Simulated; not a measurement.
# Co4Ti2, PBE: a self-consistent calculation at fixed positions

Program: an electronic-structure code (development build), plane waves with its own PAW datasets. The cell is strained, with displaced atoms. It was generated, and needn't be a real material.

## Input

Lengths are in Å, energies in eV and positions fractional. Keys for the starting density, mixing and convergence are left out.

```yaml
crystal:
  lattice:
    - [-0.051815, 3.344425, 3.250294]
    - [3.331233, -0.005709, 3.204188]
    - [3.343155, 3.310242, -0.017631]
  atoms:
    - { symbol: Co, position: [0.628526, 0.629264, 0.622663] }
    - { symbol: Co, position: [0.116766, 0.621874, 0.640003] }
    - { symbol: Co, position: [0.63905, 0.613616, 0.121443] }
    - { symbol: Co, position: [0.619488, 0.12623, 0.638673] }
    - { symbol: Ti, position: [0.016701, 0.987263, 0.981329] }
    - { symbol: Ti, position: [0.24278, 0.254565, 0.261414] }
kpoints:
  mp_grid: { grid: [5, 5, 5], shift: [0.0, 0.0, 0.0] }
magnetization:
  spin_polarized: false
scf:
  occupations: { method: fermi_dirac }
  lower_state_search: "off"
hamiltonian:
  pseudopotentials: { kind: paw }
  xc: pbe
basis:
  ecutwfc: 420
```

## Result

- Free energy: -25505.7616 eV per cell, -4250.9603 eV per atom (its zero depends on the PAW datasets)
- Energy extrapolated to zero smearing: -25505.6206 eV per cell
- Valence electrons: 92
- k-points at the start of the run: 63
- Spin: not polarised

Electrons near each atom are the smooth valence density's integral over a sphere (radii in Å: Co 1.39, Ti 1.40). The spheres may overlap, only waves up to 11 Å⁻¹ are summed, and the values aren't ionic charges.

| Atom | Electrons |
|---|---|
| Co 1 | 17.22 |
| Co 2 | 17.21 |
| Co 3 | 17.21 |
| Co 4 | 17.21 |
| Ti 5 | 11.06 |
| Ti 6 | 11.02 |

Long-wave Fourier components of the smooth valence density, as its integral over the cell times exp(-iG·r), in electrons:

| h k l | d, Å | Re | Im |
|---|---|---|---|
| 1 0 0 | 3.871 | -9.57 | 11.6 |
| 0 0 1 | 3.819 | -9.94 | 14.0 |
| 0 1 0 | 3.799 | -12.2 | 11.1 |
| 1 1 1 | 3.792 | -11.1 | -9.97 |
| 0 1 1 | 3.362 | -1.28 | 2.29 |
| 1 0 1 | 3.330 | 0.67 | 0.29 |
| 1 1 0 | 3.236 | -2.16 | -0.34 |
| 1 -1 0 | 2.380 | 11.4 | -3.16 |
| 1 0 -1 | 2.354 | 11.5 | -0.08 |
| 1 1 2 | 2.352 | 11.2 | -2.45 |
| 2 1 1 | 2.330 | 11.4 | -0.98 |
| 0 1 -1 | 2.311 | 11.3 | -0.56 |
| 1 2 1 | 2.309 | 11.2 | 2.66 |
| 1 -1 -1 | 2.038 | 16.9 | 17.4 |

This state isn't known to be the ground state.
